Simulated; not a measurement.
# Sn4Ga2Cl10, r2SCAN: a self-consistent calculation at fixed positions

Program: an electronic-structure code (development build), plane waves with its own PAW datasets. The cell is a known structure type with other elements put in, at an estimated volume. It was generated, and needn't be a real material.

## Input

Lengths are in Å, energies in eV and positions fractional. Keys for the starting density, mixing and convergence are left out.

```yaml
crystal:
  lattice:
    - [0.0, 0.0, 5.748795]
    - [5.877607, -5.877607, 2.874398]
    - [5.877607, 5.877607, -2.874398]
  atoms:
    - { symbol: Sn, position: [0.668, 0.5, 0.836] }
    - { symbol: Sn, position: [0.168, 0.164, 0.5] }
    - { symbol: Sn, position: [0.332, 0.5, 0.164] }
    - { symbol: Sn, position: [0.832, 0.836, 0.5] }
    - { symbol: Ga, position: [0.25, 0.0, 0.0] }
    - { symbol: Ga, position: [0.75, 0.0, 0.0] }
    - { symbol: Cl, position: [0.75, 0.5, 0.5] }
    - { symbol: Cl, position: [0.25, 0.5, 0.5] }
    - { symbol: Cl, position: [0.2204, 0.852, 0.2928] }
    - { symbol: Cl, position: [0.0724, 0.7072, 0.852] }
    - { symbol: Cl, position: [0.7796, 0.148, 0.7072] }
    - { symbol: Cl, position: [0.9276, 0.2928, 0.148] }
    - { symbol: Cl, position: [0.2796, 0.2928, 0.852] }
    - { symbol: Cl, position: [0.4276, 0.852, 0.7072] }
    - { symbol: Cl, position: [0.7204, 0.7072, 0.148] }
    - { symbol: Cl, position: [0.5724, 0.148, 0.2928] }
kpoints:
  mp_grid: { grid: [4, 2, 2], shift: [0.0, 0.0, 0.0] }
magnetization:
  spin_polarized: false
scf:
  occupations: { method: gaussian, width: 0.1023 }
  lower_state_search: "off"
hamiltonian:
  pseudopotentials: { kind: paw }
  xc: r2scan
basis:
  ecutwfc: 500
```

## Result

- Free energy: -42583.6929 eV per cell, -2661.4808 eV per atom (its zero depends on the PAW datasets)
- Energy extrapolated to zero smearing: -42583.6929 eV per cell
- Valence electrons: 152
- k-points at the start of the run: 9
- Spin: not polarised

Electrons near each atom are the smooth valence density's integral over a sphere (radii in Å: Sn 1.40, Ga 1.40, Cl 1.28). The spheres may overlap, only waves up to 11 Å⁻¹ are summed, and the values aren't ionic charges.

| Atom | Electrons |
|---|---|
| Sn 1 | 11.73 |
| Sn 2 | 11.73 |
| Sn 3 | 11.73 |
| Sn 4 | 11.73 |
| Ga 5 | 11.52 |
| Ga 6 | 11.52 |
| Cl 7 | 6.19 |
| Cl 8 | 6.19 |
| Cl 9 | 6.17 |
| Cl 10 | 6.17 |
| Cl 11 | 6.17 |
| Cl 12 | 6.17 |
| Cl 13 | 6.17 |
| Cl 14 | 6.17 |
| Cl 15 | 6.17 |
| Cl 16 | 6.17 |

Long-wave Fourier components of the smooth valence density, as its integral over the cell times exp(-iG·r), in electrons:

| h k l | d, Å | Re | Im |
|---|---|---|---|
| 0 0 1 | 8.312 | 7.64 | 0.00 |
| 0 1 0 | 8.312 | 7.64 | 0.00 |
| 0 1 1 | 5.878 | 3.61 | 0.00 |
| 0 1 -1 | 5.878 | 3.61 | 0.00 |
| 0 0 2 | 4.156 | 18.7 | 0.00 |
| 0 2 0 | 4.156 | 18.7 | 0.00 |
| 1 0 1 | 3.880 | -17.0 | 0.00 |
| 1 0 -2 | 3.880 | 17.0 | 0.00 |
| 1 1 1 | 3.880 | 17.0 | 0.00 |
| 1 1 -2 | 3.880 | -17.0 | 0.00 |
| 1 2 0 | 3.880 | -17.0 | 0.00 |
| 1 2 -1 | 3.880 | 17.0 | 0.00 |
| 1 -1 0 | 3.880 | 17.0 | 0.00 |
| 1 -1 -1 | 3.880 | -17.0 | 0.00 |

This state isn't known to be the ground state.
